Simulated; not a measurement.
# SiKF6, PBE0: a self-consistent calculation at fixed positions

Program: an electronic-structure code (development build), plane waves with its own PAW datasets. The cell is a known structure type with other elements put in, then strained and with its atoms displaced. It was generated, and needn't be a real material.

## Input

Lengths are in Å, energies in eV and positions fractional. Keys for the starting density, mixing and convergence are left out.

```yaml
crystal:
  lattice:
    - [4.732722, -0.04249, 0.067593]
    - [-0.702383, 4.710796, 0.039222]
    - [-0.58744, -0.708913, 4.623467]
  atoms:
    - { symbol: Si, position: [0.995069, 0.99474, 0.017093] }
    - { symbol: K, position: [0.49352, 0.48319, 0.507752] }
    - { symbol: F, position: [0.760509, 0.736082, 0.093139] }
    - { symbol: F, position: [0.079019, 0.752953, 0.743389] }
    - { symbol: F, position: [0.744982, 0.119159, 0.761968] }
    - { symbol: F, position: [0.195002, 0.248124, 0.916785] }
    - { symbol: F, position: [0.263115, 0.91604, 0.282072] }
    - { symbol: F, position: [0.909271, 0.269005, 0.234689] }
kpoints:
  mp_grid: { grid: [2, 2, 2], shift: [0, 0, 0] }
magnetization:
  spin_polarized: false
scf:
  occupations: { method: fermi_dirac }
hamiltonian:
  pseudopotentials: { kind: paw }
  xc: pbe0
basis:
  ecutwfc: 420
```

## Result

The hybrid ran on the mesh above. Its free energy and density were then corrected to a 4×4×4 mesh, by adding the change that a PBE run showed between the two meshes.

- Free energy: -7027.9323 eV per cell, -878.4915 eV per atom (its zero depends on the PAW datasets)
- Valence electrons: 55
- k-points at the start of the run: 8
- Spin: not polarised

Electrons near each atom are the smooth valence density's integral over a sphere (radii in Å: Si 1.40, K 1.40, F 0.96). The spheres may overlap, only waves up to 11 Å⁻¹ are summed, and the values aren't ionic charges.

| Atom | Electrons |
|---|---|
| Si 1 | 7.97 |
| K 2 | 7.83 |
| F 3 | 6.82 |
| F 4 | 6.72 |
| F 5 | 6.68 |
| F 6 | 6.84 |
| F 7 | 6.71 |
| F 8 | 6.74 |

Long-wave Fourier components of the smooth valence density, as its integral over the cell times exp(-iG·r), in electrons:

| h k l | d, Å | Re | Im |
|---|---|---|---|
| 0 1 0 | 4.657 | 4.29 | -1.70 |
| 0 0 1 | 4.639 | 5.56 | -0.10 |
| 1 0 0 | 4.635 | 8.00 | 0.56 |
| 1 -1 0 | 3.610 | 4.54 | -0.72 |
| 0 1 -1 | 3.548 | 4.41 | -1.25 |
| 1 0 -1 | 3.517 | 8.98 | 1.51 |
| 1 0 1 | 3.083 | 8.71 | 3.15 |
| 0 1 1 | 3.075 | 6.29 | -1.16 |
| 1 1 0 | 3.035 | 6.28 | -2.25 |
| 1 -1 1 | 2.860 | 4.26 | 2.85 |
| 1 -1 -1 | 2.838 | 5.29 | 2.95 |
| 1 1 -1 | 2.776 | 4.21 | -3.88 |
| 1 1 1 | 2.355 | -26.2 | 0.37 |
| 0 2 0 | 2.329 | -11.7 | 0.55 |

This state isn't known to be the ground state.
